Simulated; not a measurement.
# O8ZnMgNa4Si2, a composed functional: a self-consistent calculation at fixed positions

Program: an electronic-structure code (development build), plane waves with its own PAW datasets. The cell is a crystal's, with a point defect. It was generated, and needn't be a real material.

## Input

Lengths are in Å, energies in eV and positions fractional. Keys for the starting density, mixing and convergence are left out.

```yaml
crystal:
  lattice:
    - [7.087635, 0.022324, -0.131429]
    - [0.017452, 5.57126, 0.050168]
    - [-0.09577, 0.048128, 5.158597]
  atoms:
    - { symbol: O, position: [0.701754, 0.590918, 0.435392] }
    - { symbol: O, position: [0.227769, 0.422703, 0.948174] }
    - { symbol: O, position: [0.28475, 0.715482, 0.309593] }
    - { symbol: O, position: [0.797246, 0.273195, 0.84022] }
    - { symbol: Zn, position: [0.992531, 0.188769, 0.006997] }
    - { symbol: Mg, position: [0.506374, 0.782321, 0.45738] }
    - { symbol: O, position: [0.92987, 0.205259, 0.373735] }
    - { symbol: O, position: [0.431921, 0.80779, 0.865346] }
    - { symbol: O, position: [0.560492, 0.17222, 0.416022] }
    - { symbol: O, position: [0.063327, 0.860773, 0.937345] }
    - { symbol: Na, position: [0.50861, 0.189096, 0.987144] }
    - { symbol: Na, position: [0.000257, 0.825219, 0.459944] }
    - { symbol: Na, position: [0.742387, 0.66696, 0.005348] }
    - { symbol: Na, position: [0.245066, 0.341072, 0.474119] }
    - { symbol: Si, position: [0.253412, 0.683213, 0.992534] }
    - { symbol: Si, position: [0.742072, 0.301821, 0.515666] }
kpoints:
  mp_grid: { grid: [3, 3, 4], shift: [0.0, 0.0, 0.5] }
magnetization:
  spin_polarized: false
scf:
  occupations: { method: fermi_dirac }
  lower_state_search: "off"
hamiltonian:
  pseudopotentials: { kind: paw }
  xc: { exchange: r2scan, correlation: pbesol }
basis:
  ecutwfc: 500
```

## Result

- Free energy: -17080.1876 eV per cell, -1067.5117 eV per atom (its zero depends on the PAW datasets)
- Energy extrapolated to zero smearing: -17080.1876 eV per cell
- Valence electrons: 114
- k-points at the start of the run: 18
- Spin: not polarised

Electrons near each atom are the smooth valence density's integral over a sphere (radii in Å: O 0.95, Zn 1.40, Mg 1.40, Na 1.40, Si 1.40). The spheres may overlap, only waves up to 11 Å⁻¹ are summed, and the values aren't ionic charges.

| Atom | Electrons |
|---|---|
| O 1 | 5.93 |
| O 2 | 5.97 |
| O 3 | 5.96 |
| O 4 | 5.97 |
| Zn 5 | 12.45 |
| Mg 6 | 10.35 |
| O 7 | 5.90 |
| O 8 | 5.88 |
| O 9 | 5.92 |
| O 10 | 5.85 |
| Na 11 | 8.48 |
| Na 12 | 8.42 |
| Na 13 | 8.34 |
| Na 14 | 8.35 |
| Si 15 | 7.87 |
| Si 16 | 7.11 |

Long-wave Fourier components of the smooth valence density, as its integral over the cell times exp(-iG·r), in electrons:

| h k l | d, Å | Re | Im |
|---|---|---|---|
| 1 0 0 | 7.084 | 0.99 | 0.85 |
| 0 1 0 | 5.571 | 0.23 | -1.79 |
| 0 0 1 | 5.155 | 3.65 | -6.63 |
| 1 1 0 | 4.393 | 8.03 | -7.70 |
| 1 -1 0 | 4.364 | -0.07 | 9.85 |
| 1 0 -1 | 4.244 | 9.30 | 0.09 |
| 1 0 1 | 4.096 | 6.41 | -0.17 |
| 0 1 1 | 3.819 | 5.47 | -8.29 |
| 0 1 -1 | 3.749 | -0.52 | -9.61 |
| 2 0 0 | 3.542 | 9.92 | -0.36 |
| 1 -1 -1 | 3.394 | -2.94 | 1.72 |
| 1 1 -1 | 3.358 | 0.98 | -1.97 |
| 1 1 1 | 3.330 | 2.04 | -3.66 |
| 1 -1 1 | 3.271 | 0.01 | -3.58 |

This state isn't known to be the ground state.
